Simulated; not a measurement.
# F6AuSn, a composed functional: a self-consistent calculation at fixed positions

Program: an electronic-structure code (development build), plane waves with its own PAW datasets. The cell is disordered. It was generated, and needn't be a real material.

## Input

Lengths are in Å, energies in eV and positions fractional. Keys for the starting density, mixing and convergence are left out.

```yaml
crystal:
  lattice:
    - [5.253416, -0.028886, -1.035449]
    - [0.566461, 4.707548, 0.681776]
    - [-0.150352, -0.846927, 5.273698]
  atoms:
    - { symbol: F, position: [0.757235, 0.172608, 0.180698] }
    - { symbol: F, position: [0.178903, 0.681682, 0.527824] }
    - { symbol: F, position: [0.111006, 0.932697, 0.194766] }
    - { symbol: F, position: [0.569886, 0.404693, 0.850468] }
    - { symbol: F, position: [0.528052, 0.928354, 0.894676] }
    - { symbol: F, position: [0.883736, 0.715863, 0.888489] }
    - { symbol: Au, position: [0.632801, 0.690554, 0.374522] }
    - { symbol: Sn, position: [0.049376, 0.197878, 0.723847] }
kpoints:
  mp_grid: { grid: [4, 4, 4], shift: [0.5, 0.5, 0.0] }
magnetization:
  spin_polarized: false
scf:
  occupations: { method: fermi_dirac, width: 0.0346 }
  lower_state_search: "off"
hamiltonian:
  pseudopotentials: { kind: paw }
  xc: { exchange: rpbe, correlation: lyp }
basis:
  ecutwfc: 420
```

## Result

- Free energy: -24034.0275 eV per cell, -3004.2534 eV per atom (its zero depends on the PAW datasets)
- Energy extrapolated to zero smearing: -24033.9857 eV per cell
- Valence electrons: 75
- k-points at the start of the run: 32
- Spin: not polarised

Electrons near each atom are the smooth valence density's integral over a sphere (radii in Å: F 0.96, Au 1.40, Sn 1.40). The spheres may overlap, only waves up to 11 Å⁻¹ are summed, and the values aren't ionic charges.

| Atom | Electrons |
|---|---|
| F 1 | 6.47 |
| F 2 | 6.53 |
| F 3 | 6.47 |
| F 4 | 6.47 |
| F 5 | 6.47 |
| F 6 | 6.50 |
| Au 7 | 17.27 |
| Sn 8 | 11.64 |

Long-wave Fourier components of the smooth valence density, as its integral over the cell times exp(-iG·r), in electrons:

| h k l | d, Å | Re | Im |
|---|---|---|---|
| 0 0 1 | 5.215 | -0.53 | 2.22 |
| 1 0 0 | 5.209 | 0.49 | 13.0 |
| 0 1 0 | 4.774 | 2.99 | 12.5 |
| 1 0 -1 | 4.165 | -8.19 | -1.45 |
| 1 1 0 | 3.671 | 4.38 | -13.0 |
| 0 1 -1 | 3.522 | -2.45 | -6.30 |
| 0 1 1 | 3.520 | 19.7 | -12.5 |
| 1 -1 0 | 3.385 | 9.95 | 2.59 |
| 1 0 1 | 3.341 | 6.44 | 10.5 |
| 1 1 -1 | 3.245 | 1.28 | 14.0 |
| 1 -1 -1 | 3.041 | -3.51 | -7.60 |
| 1 1 1 | 2.806 | -1.62 | -0.04 |
| 1 -1 1 | 2.673 | -4.09 | -8.15 |
| 0 0 2 | 2.608 | -8.70 | 13.7 |

This state isn't known to be the ground state.
